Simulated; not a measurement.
# S2In2, PBE: a self-consistent calculation at fixed positions

Program: an electronic-structure code (development build), plane waves with its own PAW datasets. The cell is a known structure type with other elements put in, then strained and with its atoms displaced. It was generated, and needn't be a real material.

## Input

Lengths are in Å, energies in eV and positions fractional. Keys for the starting density, mixing and convergence are left out.

```yaml
crystal:
  lattice:
    - [2.045462, 3.56079, -0.05641]
    - [-1.825557, 3.433827, 0.010041]
    - [-0.213514, -2.388026, 8.193173]
  atoms:
    - { symbol: S, position: [0.606745, 0.608507, 0.849257] }
    - { symbol: S, position: [0.844463, 0.821494, 0.502806] }
    - { symbol: In, position: [0.01933, 0.964252, 0.988582] }
    - { symbol: In, position: [0.117014, 0.05547, 0.339262] }
kpoints:
  mp_grid: { grid: [5, 6, 3], shift: [0.5, 0.0, 0.5] }
magnetization:
  spin_polarized: false
scf:
  occupations: { method: fermi_dirac }
  lower_state_search: "off"
hamiltonian:
  pseudopotentials: { kind: paw }
  xc: pbe
basis:
  ecutwfc: 420
```

## Result

- Free energy: -13001.7048 eV per cell, -3250.4262 eV per atom (its zero depends on the PAW datasets)
- Energy extrapolated to zero smearing: -13001.7047 eV per cell
- Valence electrons: 38
- k-points at the start of the run: 46
- Spin: not polarised

Electrons near each atom are the smooth valence density's integral over a sphere (radii in Å: S 1.32, In 1.40). The spheres may overlap, only waves up to 11 Å⁻¹ are summed, and the values aren't ionic charges.

| Atom | Electrons |
|---|---|
| S 1 | 5.28 |
| S 2 | 5.20 |
| In 3 | 11.45 |
| In 4 | 11.38 |

Long-wave Fourier components of the smooth valence density, as its integral over the cell times exp(-iG·r), in electrons:

| h k l | d, Å | Re | Im |
|---|---|---|---|
| 0 0 1 | 8.174 | 3.22 | -4.69 |
| 0 0 2 | 4.087 | 7.81 | 13.2 |
| 1 1 -1 | 3.462 | 12.2 | 2.28 |
| 1 0 0 | 3.424 | 13.8 | -1.90 |
| 1 0 -1 | 3.376 | 7.99 | 7.17 |
| 1 1 0 | 3.348 | 11.1 | -6.85 |
| 0 1 0 | 3.273 | 14.5 | 3.70 |
| 0 1 -1 | 3.162 | 5.07 | 9.29 |
| 1 1 -2 | 3.050 | -4.10 | 2.09 |
| 1 0 1 | 2.978 | -3.66 | -5.33 |
| 0 1 1 | 2.929 | -2.19 | -5.34 |
| 1 0 -2 | 2.886 | 3.65 | -1.10 |
| 1 1 1 | 2.829 | 3.25 | -1.34 |
| 0 0 3 | 2.725 | 9.35 | 1.44 |

This state isn't known to be the ground state.
